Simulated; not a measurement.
# V2Cu2P2O, r2SCAN: a self-consistent calculation at fixed positions

Program: an electronic-structure code (development build), plane waves with its own PAW datasets. The cell is a crystal's, with a point defect. It was generated, and needn't be a real material.

## Input

Lengths are in Å, energies in eV and positions fractional. Keys for the starting density, mixing and convergence are left out.

```yaml
crystal:
  lattice:
    - [3.649641, -0.017519, 0.011604]
    - [-0.017519, 3.600343, -0.015268]
    - [0.025185, -0.033137, 7.924856]
  atoms:
    - { symbol: V, position: [0.254033, 0.26199, 0.666076] }
    - { symbol: V, position: [0.731279, 0.745801, 0.337407] }
    - { symbol: Cu, position: [0.723455, 0.2811, 0.016918] }
    - { symbol: Cu, position: [0.24606, 0.769495, 0.013782] }
    - { symbol: P, position: [0.250373, 0.253391, 0.179256] }
    - { symbol: P, position: [0.755515, 0.721735, 0.830721] }
    - { symbol: O, position: [0.743963, 0.278899, 0.521119] }
kpoints:
  mp_grid: { grid: [5, 5, 3], shift: [0.0, 0.5, 0.5] }
magnetization:
  spin_polarized: false
scf:
  occupations: { method: fermi_dirac }
  lower_state_search: "off"
hamiltonian:
  pseudopotentials: { kind: paw }
  xc: r2scan
basis:
  ecutwfc: 500
```

## Result

- Free energy: -21182.0182 eV per cell, -3026.0026 eV per atom (its zero depends on the PAW datasets)
- Energy extrapolated to zero smearing: -21181.8956 eV per cell
- Valence electrons: 80
- k-points at the start of the run: 38
- Spin: not polarised

Electrons near each atom are the smooth valence density's integral over a sphere (radii in Å: V 1.40, Cu 1.40, P 1.39, O 0.95). The spheres may overlap, only waves up to 11 Å⁻¹ are summed, and the values aren't ionic charges.

| Atom | Electrons |
|---|---|
| V 1 | 11.71 |
| V 2 | 11.63 |
| Cu 3 | 19.27 |
| Cu 4 | 19.21 |
| P 5 | 5.01 |
| P 6 | 4.76 |
| O 7 | 5.57 |

Long-wave Fourier components of the smooth valence density, as its integral over the cell times exp(-iG·r), in electrons:

| h k l | d, Å | Re | Im |
|---|---|---|---|
| 0 0 1 | 7.925 | 22.1 | -2.73 |
| 0 0 2 | 3.962 | 24.0 | -7.11 |
| 1 0 0 | 3.650 | -3.68 | 4.61 |
| 0 1 0 | 3.600 | -3.49 | -4.60 |
| 1 0 1 | 3.323 | 9.54 | -3.93 |
| 1 0 -1 | 3.307 | -12.1 | -5.88 |
| 0 1 -1 | 3.288 | -11.5 | 5.33 |
| 0 1 1 | 3.267 | 11.5 | 4.05 |
| 1 0 2 | 2.693 | -15.5 | 4.05 |
| 1 0 -2 | 2.676 | 12.2 | 4.24 |
| 0 1 -2 | 2.676 | 15.8 | -3.85 |
| 0 1 2 | 2.654 | -17.9 | -2.64 |
| 0 0 3 | 2.642 | 34.9 | -6.49 |
| 1 -1 0 | 2.575 | -12.9 | -6.87 |

This state isn't known to be the ground state.
